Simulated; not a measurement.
# RbO2Yb, HSE06: a self-consistent calculation at fixed positions

Program: an electronic-structure code (development build), plane waves with its own PAW datasets. The cell matches entry 1528052 of the Crystallography Open Database, at 1.049 times its volume per atom.

## Input

Lengths are in Å, energies in eV and positions fractional. Keys for the starting density, mixing and convergence are left out.

```yaml
crystal:
  lattice:
    - [1.732546, 3.000851, 0.0]
    - [-1.732546, 3.000851, 0.0]
    - [0.0, -2.000568, 6.516945]
  atoms:
    - { symbol: Rb, position: [0.0, 0.0, 0.0] }
    - { symbol: O, position: [0.223, 0.223, 0.669] }
    - { symbol: O, position: [0.777, 0.777, 0.331] }
    - { symbol: Yb, position: [0.5, 0.5, 0.5] }
kpoints:
  mp_grid: { grid: [4, 4, 2], shift: [0, 0, 0] }
magnetization:
  spin_polarized: false
scf:
  occupations: { method: fermi_dirac, width: 0.0103 }
hamiltonian:
  pseudopotentials: { kind: paw }
  xc: hse06
basis:
  ecutwfc: 420
```

## Result

The hybrid ran on the mesh above. Its free energy and density were then corrected to a 6×6×3 mesh, by adding the change that a PBE run showed between the two meshes.

- Free energy: -18201.3658 eV per cell, -4550.3415 eV per atom (its zero depends on the PAW datasets)
- Valence electrons: 45
- k-points at the start of the run: 14
- Spin: not polarised

Electrons near each atom are the smooth valence density's integral over a sphere (radii in Å: Rb 1.40, O 0.95, Yb 1.40). The spheres may overlap, only waves up to 11 Å⁻¹ are summed, and the values aren't ionic charges.

| Atom | Electrons |
|---|---|
| Rb 1 | 7.51 |
| O 2 | 5.69 |
| O 3 | 5.69 |
| Yb 4 | 22.13 |

Long-wave Fourier components of the smooth valence density, as the integral over the cell of the density times exp(-iG·r), in electrons:

| h k l | d, Å | Re | Im |
|---|---|---|---|
| 0 0 1 | 6.517 | -20.0 | 0.00 |
| 0 0 2 | 3.259 | 16.5 | 0.00 |
| 1 1 -1 | 2.966 | -10.6 | 0.00 |
| 0 1 0 | 2.966 | -10.6 | 0.00 |
| 1 0 0 | 2.966 | -10.6 | 0.00 |
| 0 1 -1 | 2.869 | 11.4 | 0.00 |
| 1 1 0 | 2.869 | 11.4 | 0.00 |
| 1 0 -1 | 2.869 | 11.4 | 0.00 |
| 0 1 1 | 2.557 | 24.4 | 0.00 |
| 1 1 -2 | 2.557 | 24.4 | 0.00 |
| 1 0 1 | 2.557 | 24.4 | 0.00 |
| 0 1 -2 | 2.381 | -5.48 | 0.00 |
| 1 1 1 | 2.381 | -5.47 | 0.00 |
| 1 0 -2 | 2.381 | -5.48 | 0.00 |

A later search on this cell and these settings reached a state 14 meV per atom lower, so the state above isn't the ground state.
